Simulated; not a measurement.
# Co2As2, PBE +U: a self-consistent calculation at fixed positions

Program: an electronic-structure code (development build), plane waves with its own PAW datasets. The cell is a known structure type with other elements put in, at an estimated volume. It was generated, and needn't be a real material.

## Input

Lengths are in Å, energies in eV and positions fractional. Keys for the starting density, mixing and convergence are left out.

```yaml
crystal:
  lattice:
    - [5.02282758, 2.51141379, 2.51141379]
    - [2.51141379, 5.02282758, 2.51141379]
    - [2.51141379, 2.51141379, 5.02282758]
  atoms:
    - { symbol: Co, position: [0.0, 0.0, 0.0], spin: 4.0 }
    - { symbol: Co, position: [0.5, 0.5, 0.5], spin: 4.0 }
    - { symbol: As, position: [0.25, 0.25, 0.25] }
    - { symbol: As, position: [0.75, 0.75, 0.75] }
kpoints:
  mp_grid: { grid: [6, 6, 6], shift: [0.5, 0.5, 0.5] }
magnetization:
  spin_polarized: true
scf:
  occupations: { method: gaussian, width: 0.0208 }
hamiltonian:
  pseudopotentials: { kind: paw }
  xc: pbe
  hubbard:
    projectors: all-electron-ortho-atomic
    sites: [{ species: Co, l: d, u_eff: 3.34 }]
basis:
  ecutwfc: 420
```

## Result

- Free energy: -19960.0092 eV per cell, -4990.0023 eV per atom (its zero depends on the PAW datasets)
- Energy extrapolated to zero smearing: -19960.0091 eV per cell
- Valence electrons: 64
- k-points at the start of the run: 108 (the crystal's symmetry wasn't imposed)
- Spin: collinear
- Total spin moment of the cell: about 3.3 μB

Electrons near each atom are the smooth valence density's integral over a sphere (radii in Å: Co 1.39, As 1.40). The spheres may overlap, only waves up to 11 Å⁻¹ are summed, and the values aren't ionic charges. The spin moments are the program's own, from other spheres that don't overlap.

| Atom | Electrons | Spin moment, μB |
|---|---|---|
| Co 1 | 16.59 | 1.76 |
| Co 2 | 16.59 | 1.76 |
| As 3 | 14.18 | -0.10 |
| As 4 | 14.18 | -0.10 |

Long-wave Fourier components of the smooth valence density, as the integral over the cell of the density times exp(-iG·r), in electrons:

| h k l | d, Å | Re | Im |
|---|---|---|---|
| 0 0 1 | 3.029 | 0.03 | 0.00 |
| 0 1 0 | 3.029 | -0.03 | 0.00 |
| 0 1 1 | 2.900 | 5.09 | 0.00 |
| 2 2 2 | 2.900 | 5.09 | 0.00 |
| 1 0 1 | 2.900 | 5.09 | 0.00 |
| 1 1 0 | 2.900 | 5.09 | 0.00 |
| 1 2 1 | 2.511 | 40.2 | 0.00 |
| 1 1 2 | 2.511 | 40.2 | 0.00 |
| 2 1 1 | 2.511 | 40.3 | 0.00 |
| 2 1 2 | 2.305 | 0.06 | 0.00 |
| 2 2 1 | 2.305 | -0.06 | 0.00 |
| 2 2 3 | 1.933 | 0.16 | 0.00 |
| 2 3 2 | 1.933 | -0.16 | 0.00 |
| 3 3 2 | 1.776 | 29.7 | 0.00 |

This state isn't known to be the ground state.
